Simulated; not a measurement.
# SmHg, PBE: a self-consistent calculation at fixed positions

Program: an electronic-structure code (development build), plane waves with its own PAW datasets. The cell is a known structure type with other elements put in, then strained and with its atoms displaced. It was generated, and needn't be a real material.

## Input

Lengths are in Å, energies in eV and positions fractional. Keys for the starting density, mixing and convergence are left out.

```yaml
crystal:
  lattice:
    - [3.777335, 0.111628, 0.169665]
    - [0.111628, 3.694153, -0.100368]
    - [0.169665, -0.100368, 3.777127]
  atoms:
    - { symbol: Sm, position: [0.979389, 0.038077, 0.050964] }
    - { symbol: Hg, position: [0.520441, 0.442148, 0.500628] }
kpoints:
  mp_grid: { grid: [5, 5, 5], shift: [0.5, 0.5, 0.5] }
magnetization:
  spin_polarized: false
scf:
  occupations: { method: fermi_dirac }
  lower_state_search: "off"
hamiltonian:
  pseudopotentials: { kind: paw }
  xc: pbe
basis:
  ecutwfc: 420
```

## Result

- Free energy: -22053.9811 eV per cell, -11026.9905 eV per atom (its zero depends on the PAW datasets)
- Energy extrapolated to zero smearing: -22053.5873 eV per cell
- Valence electrons: 36
- k-points at the start of the run: 63
- Spin: not polarised

Electrons near each atom are the smooth valence density's integral over a sphere (radii in Å: Sm 1.40, Hg 1.40). The spheres may overlap, only waves up to 11 Å⁻¹ are summed, and the values aren't ionic charges.

| Atom | Electrons |
|---|---|
| Sm 1 | 13.77 |
| Hg 2 | 18.75 |

Long-wave Fourier components of the smooth valence density, as its integral over the cell times exp(-iG·r), in electrons:

| h k l | d, Å | Re | Im |
|---|---|---|---|
| 0 0 1 | 3.761 | -4.76 | -3.27 |
| 1 0 0 | 3.760 | -4.19 | 3.26 |
| 0 1 0 | 3.685 | -3.55 | -7.64 |
| 1 0 1 | 2.791 | 19.5 | -3.07 |
| 1 1 0 | 2.719 | 18.9 | 1.79 |
| 0 1 -1 | 2.712 | 18.4 | 4.71 |
| 0 1 1 | 2.559 | 16.2 | -0.10 |
| 1 -1 0 | 2.552 | 16.2 | -2.43 |
| 1 0 -1 | 2.545 | 17.1 | 1.81 |
| 1 1 1 | 2.229 | -3.12 | -4.67 |
| 1 -1 1 | 2.220 | -1.71 | 4.58 |
| 1 1 -1 | 2.179 | -2.63 | -0.79 |
| 1 -1 -1 | 2.018 | -2.77 | 7.01 |
| 0 0 2 | 1.881 | 10.6 | -2.76 |

This state isn't known to be the ground state.
